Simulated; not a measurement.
# KCd4H3, a composed functional: a self-consistent calculation at fixed positions

Program: an electronic-structure code (development build), plane waves with its own PAW datasets. The cell is a known structure type with other elements put in, then strained and with its atoms displaced. It was generated, and needn't be a real material.

## Input

Lengths are in Å, energies in eV and positions fractional. Keys for the starting density, mixing and convergence are left out.

```yaml
crystal:
  lattice:
    - [4.157428, -0.024101, -0.036797]
    - [-2.099586, 3.576471, -0.001647]
    - [-2.185356, 1.137485, 10.974336]
  atoms:
    - { symbol: K, position: [0.514011, 0.47212, 0.50816] }
    - { symbol: Cd, position: [0.032575, 0.859367, 0.256378] }
    - { symbol: Cd, position: [0.964156, 0.079275, 0.722539] }
    - { symbol: Cd, position: [0.324131, 0.757631, 0.910941] }
    - { symbol: Cd, position: [0.738168, 0.294013, 0.083956] }
    - { symbol: H, position: [0.28492, 0.750831, 0.700483] }
    - { symbol: H, position: [0.735175, 0.174772, 0.322611] }
    - { symbol: H, position: [0.055848, 0.043889, 0.992952] }
kpoints:
  mp_grid: { grid: [5, 5, 2], shift: [0.0, 0.0, 0.5] }
magnetization:
  spin_polarized: false
scf:
  occupations: { method: cold, width: 0.0414 }
  lower_state_search: "off"
hamiltonian:
  pseudopotentials: { kind: paw }
  xc: { exchange: r2scan, correlation: pbe }
basis:
  ecutwfc: 500
```

## Result

- Free energy: -34657.9931 eV per cell, -4332.2491 eV per atom (its zero depends on the PAW datasets)
- Energy extrapolated to zero smearing: -34657.9929 eV per cell
- Valence electrons: 92
- k-points at the start of the run: 25
- Spin: not polarised

Electrons near each atom are the smooth valence density's integral over a sphere (radii in Å: K 1.40, Cd 1.40, H 0.66). The spheres may overlap, only waves up to 11 Å⁻¹ are summed, and the values aren't ionic charges.

| Atom | Electrons |
|---|---|
| K 1 | 7.85 |
| Cd 2 | 18.63 |
| Cd 3 | 18.67 |
| Cd 4 | 18.65 |
| Cd 5 | 18.66 |
| H 6 | 0.55 |
| H 7 | 0.54 |
| H 8 | 0.52 |

Long-wave Fourier components of the smooth valence density, as its integral over the cell times exp(-iG·r), in electrons:

| h k l | d, Å | Re | Im |
|---|---|---|---|
| 0 0 1 | 10.961 | 20.8 | 0.77 |
| 0 0 2 | 5.480 | -10.9 | -4.49 |
| 0 0 3 | 3.654 | 4.08 | 2.48 |
| 1 -1 -1 | 3.592 | -1.54 | -3.45 |
| 0 1 0 | 3.548 | 14.6 | 3.78 |
| 1 0 0 | 3.543 | 16.1 | 2.15 |
| 1 -1 0 | 3.518 | -4.68 | -3.42 |
| 1 0 -1 | 3.506 | -12.7 | 3.76 |
| 0 1 1 | 3.475 | 2.74 | 7.12 |
| 1 -1 -2 | 3.317 | -16.6 | 5.91 |
| 0 1 -1 | 3.284 | -1.42 | -3.30 |
| 1 0 1 | 3.251 | 6.12 | -3.25 |
| 1 0 -2 | 3.168 | -57.6 | 9.31 |
| 1 -1 1 | 3.151 | -54.4 | 4.54 |

This state isn't known to be the ground state.
